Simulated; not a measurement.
# Ga2CaAl2, PBE: a self-consistent calculation at fixed positions

Program: an electronic-structure code (development build), plane waves with its own PAW datasets. The cell is strained, with displaced atoms. It was generated, and needn't be a real material.

## Input

Lengths are in Å, energies in eV and positions fractional. Keys for the starting density, mixing and convergence are left out.

```yaml
crystal:
  lattice:
    - [-0.017387, 4.228522, 0.016121]
    - [4.231335, -0.017387, -0.02388]
    - [2.137717, 2.084813, -5.448227]
  atoms:
    - { symbol: Ga, position: [0.383605, 0.390567, 0.211446] }
    - { symbol: Ga, position: [0.62646, 0.627576, 0.769934] }
    - { symbol: Ca, position: [0.998835, 0.986419, 0.005988] }
    - { symbol: Al, position: [0.76923, 0.260938, 0.485875] }
    - { symbol: Al, position: [0.247677, 0.748242, 0.494453] }
kpoints:
  mp_grid: { grid: [5, 5, 4], shift: [0.0, 0.0, 0.0] }
magnetization:
  spin_polarized: false
scf:
  occupations: { method: cold, width: 0.0598 }
  lower_state_search: "off"
hamiltonian:
  pseudopotentials: { kind: paw }
  xc: pbe
basis:
  ecutwfc: 420
```

## Result

- Free energy: -10459.5407 eV per cell, -2091.9081 eV per atom (its zero depends on the PAW datasets)
- Energy extrapolated to zero smearing: -10459.5408 eV per cell
- Valence electrons: 42
- k-points at the start of the run: 51
- Spin: not polarised

Electrons near each atom are the smooth valence density's integral over a sphere (radii in Å: Ga 1.40, Ca 1.40, Al 1.40). The spheres may overlap, only waves up to 11 Å⁻¹ are summed, and the values aren't ionic charges.

| Atom | Electrons |
|---|---|
| Ga 1 | 12.32 |
| Ga 2 | 12.30 |
| Ca 3 | 8.47 |
| Al 4 | 2.17 |
| Al 5 | 2.17 |

Long-wave Fourier components of the smooth valence density, as its integral over the cell times exp(-iG·r), in electrons:

| h k l | d, Å | Re | Im |
|---|---|---|---|
| 0 0 1 | 5.444 | 8.48 | -0.29 |
| 0 1 1 | 3.959 | -9.79 | 0.31 |
| 1 0 0 | 3.952 | -8.02 | 0.52 |
| 1 0 1 | 3.932 | -10.1 | -0.66 |
| 0 1 0 | 3.929 | -8.54 | 1.46 |
| 1 -1 0 | 3.003 | 22.8 | 0.05 |
| 1 1 1 | 2.979 | 22.5 | -0.21 |
| 0 1 2 | 2.770 | 12.9 | 0.52 |
| 1 0 -1 | 2.764 | 14.6 | -0.62 |
| 1 0 2 | 2.744 | 12.5 | 0.28 |
| 0 1 -1 | 2.740 | 14.3 | -0.44 |
| 0 0 2 | 2.722 | -10.4 | -2.20 |
| 1 -1 -1 | 2.644 | 8.20 | -0.33 |
| 1 1 2 | 2.616 | 10.4 | 0.25 |

This state isn't known to be the ground state.
